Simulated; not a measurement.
# Al4I2La4, PBE: a self-consistent calculation at fixed positions

Program: an electronic-structure code (development build), plane waves with its own PAW datasets. The cell is strained, with displaced atoms. It was generated, and needn't be a real material.

## Input

Lengths are in Å, energies in eV and positions fractional. Keys for the starting density, mixing and convergence are left out.

```yaml
crystal:
  lattice:
    - [4.38525, 0.032029, -0.050716]
    - [-2.164888, 3.753483, -0.002361]
    - [-0.204229, -0.128892, 17.449386]
  atoms:
    - { symbol: Al, position: [0.694709, 0.384975, 0.996473] }
    - { symbol: Al, position: [0.331178, 0.670767, 0.497941] }
    - { symbol: Al, position: [0.68477, 0.384119, 0.490698] }
    - { symbol: Al, position: [0.349727, 0.725113, 0.008741] }
    - { symbol: I, position: [0.346551, 0.710894, 0.253168] }
    - { symbol: I, position: [0.69885, 0.293936, 0.754894] }
    - { symbol: La, position: [0.026593, 0.017012, 0.131487] }
    - { symbol: La, position: [0.065379, 0.096219, 0.617362] }
    - { symbol: La, position: [0.096993, 0.990154, 0.369312] }
    - { symbol: La, position: [0.082166, 0.101073, 0.890973] }
kpoints:
  mp_grid: { grid: [5, 5, 1], shift: [0.5, 0.0, 0.0] }
magnetization:
  spin_polarized: false
scf:
  occupations: { method: fermi_dirac }
  lower_state_search: "off"
hamiltonian:
  pseudopotentials: { kind: paw }
  xc: pbe
basis:
  ecutwfc: 420
```

## Result

- Free energy: -42182.5801 eV per cell, -4218.2580 eV per atom (its zero depends on the PAW datasets)
- Energy extrapolated to zero smearing: -42182.4864 eV per cell
- Valence electrons: 90
- k-points at the start of the run: 13
- Spin: not polarised

Electrons near each atom are the smooth valence density's integral over a sphere (radii in Å: Al 1.40, I 1.40, La 1.40). The spheres may overlap, only waves up to 11 Å⁻¹ are summed, and the values aren't ionic charges.

| Atom | Electrons |
|---|---|
| Al 1 | 2.28 |
| Al 2 | 2.28 |
| Al 3 | 2.25 |
| Al 4 | 2.26 |
| I 5 | 15.22 |
| I 6 | 15.15 |
| La 7 | 8.22 |
| La 8 | 8.21 |
| La 9 | 8.30 |
| La 10 | 8.26 |

Long-wave Fourier components of the smooth valence density, as the integral over the cell of the density times exp(-iG·r), in electrons:

| h k l | d, Å | Re | Im |
|---|---|---|---|
| 0 0 1 | 17.445 | 0.51 | -2.03 |
| 0 0 2 | 8.722 | -19.8 | 1.67 |
| 0 0 3 | 5.815 | 0.54 | 2.98 |
| 0 0 4 | 4.361 | 6.15 | -0.96 |
| 1 0 0 | 3.814 | 7.37 | -7.44 |
| 0 1 0 | 3.769 | 11.5 | -6.01 |
| 1 -1 0 | 3.766 | 0.74 | -0.21 |
| 1 0 -1 | 3.747 | 21.5 | -0.43 |
| 1 0 1 | 3.704 | -20.3 | 3.80 |
| 0 1 -1 | 3.695 | -26.4 | 1.19 |
| 1 -1 -1 | 3.691 | -11.1 | 3.37 |
| 0 1 1 | 3.673 | 27.0 | -3.77 |
| 1 -1 1 | 3.672 | 12.3 | -0.79 |
| 1 0 -2 | 3.530 | 7.07 | -0.17 |

This state isn't known to be the ground state.
